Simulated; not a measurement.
# FeCrF6, PBE: a self-consistent calculation at fixed positions

Program: an electronic-structure code (development build), plane waves with its own PAW datasets. The cell is a known structure type with other elements put in, then strained and with its atoms displaced. It was generated, and needn't be a real material.

## Input

Lengths are in Å, energies in eV and positions fractional. Keys for the starting density, mixing and convergence are left out.

```yaml
crystal:
  lattice:
    - [2.501799, 4.287047, -0.03536]
    - [-2.482486, 4.275897, 0.023812]
    - [-0.060449, -2.860401, 4.572572]
  atoms:
    - { symbol: Fe, position: [0.575348, 0.488409, 0.503991] }
    - { symbol: Cr, position: [0.978299, 0.007424, 0.974758] }
    - { symbol: F, position: [0.253369, 0.650494, 0.788698] }
    - { symbol: F, position: [0.927537, 0.266628, 0.79379] }
    - { symbol: F, position: [0.604917, 0.976776, 0.781083] }
    - { symbol: F, position: [0.796184, 0.382066, 0.225713] }
    - { symbol: F, position: [0.060084, 0.786548, 0.239842] }
    - { symbol: F, position: [0.368293, 0.044103, 0.189739] }
kpoints:
  mp_grid: { grid: [5, 5, 4], shift: [0.5, 0.5, 0.0] }
magnetization:
  spin_polarized: false
scf:
  occupations: { method: fermi_dirac }
  lower_state_search: "off"
hamiltonian:
  pseudopotentials: { kind: paw }
  xc: pbe
basis:
  ecutwfc: 420
```

## Result

- Free energy: -12705.8264 eV per cell, -1588.2283 eV per atom (its zero depends on the PAW datasets)
- Energy extrapolated to zero smearing: -12705.6230 eV per cell
- Valence electrons: 72
- k-points at the start of the run: 51
- Spin: not polarised

Electrons near each atom are the smooth valence density's integral over a sphere (radii in Å: Fe 1.40, Cr 1.40, F 0.96). The spheres may overlap, only waves up to 11 Å⁻¹ are summed, and the values aren't ionic charges.

| Atom | Electrons |
|---|---|
| Fe 1 | 15.13 |
| Cr 2 | 15.70 |
| F 3 | 6.69 |
| F 4 | 6.74 |
| F 5 | 6.74 |
| F 6 | 6.72 |
| F 7 | 6.65 |
| F 8 | 6.71 |

Long-wave Fourier components of the smooth valence density, as its integral over the cell times exp(-iG·r), in electrons:

| h k l | d, Å | Re | Im |
|---|---|---|---|
| 0 0 1 | 4.568 | 5.86 | 1.98 |
| 0 1 0 | 4.124 | 2.47 | -1.47 |
| 1 0 0 | 4.091 | 3.04 | 6.66 |
| 1 1 -1 | 4.090 | 2.34 | 1.70 |
| 1 0 -1 | 3.688 | 21.9 | -3.45 |
| 1 1 0 | 3.627 | 24.1 | -6.74 |
| 0 1 -1 | 3.610 | 23.3 | -1.35 |
| 0 1 1 | 2.704 | 21.0 | 0.04 |
| 1 1 -2 | 2.678 | 17.7 | -7.35 |
| 1 0 1 | 2.655 | 16.2 | -5.97 |
| 1 -1 0 | 2.492 | -0.27 | -4.92 |
| 2 1 -1 | 2.482 | -1.40 | -5.95 |
| 1 2 -1 | 2.472 | 9.75 | -2.18 |
| 1 0 -2 | 2.337 | -3.46 | 0.35 |

This state isn't known to be the ground state.
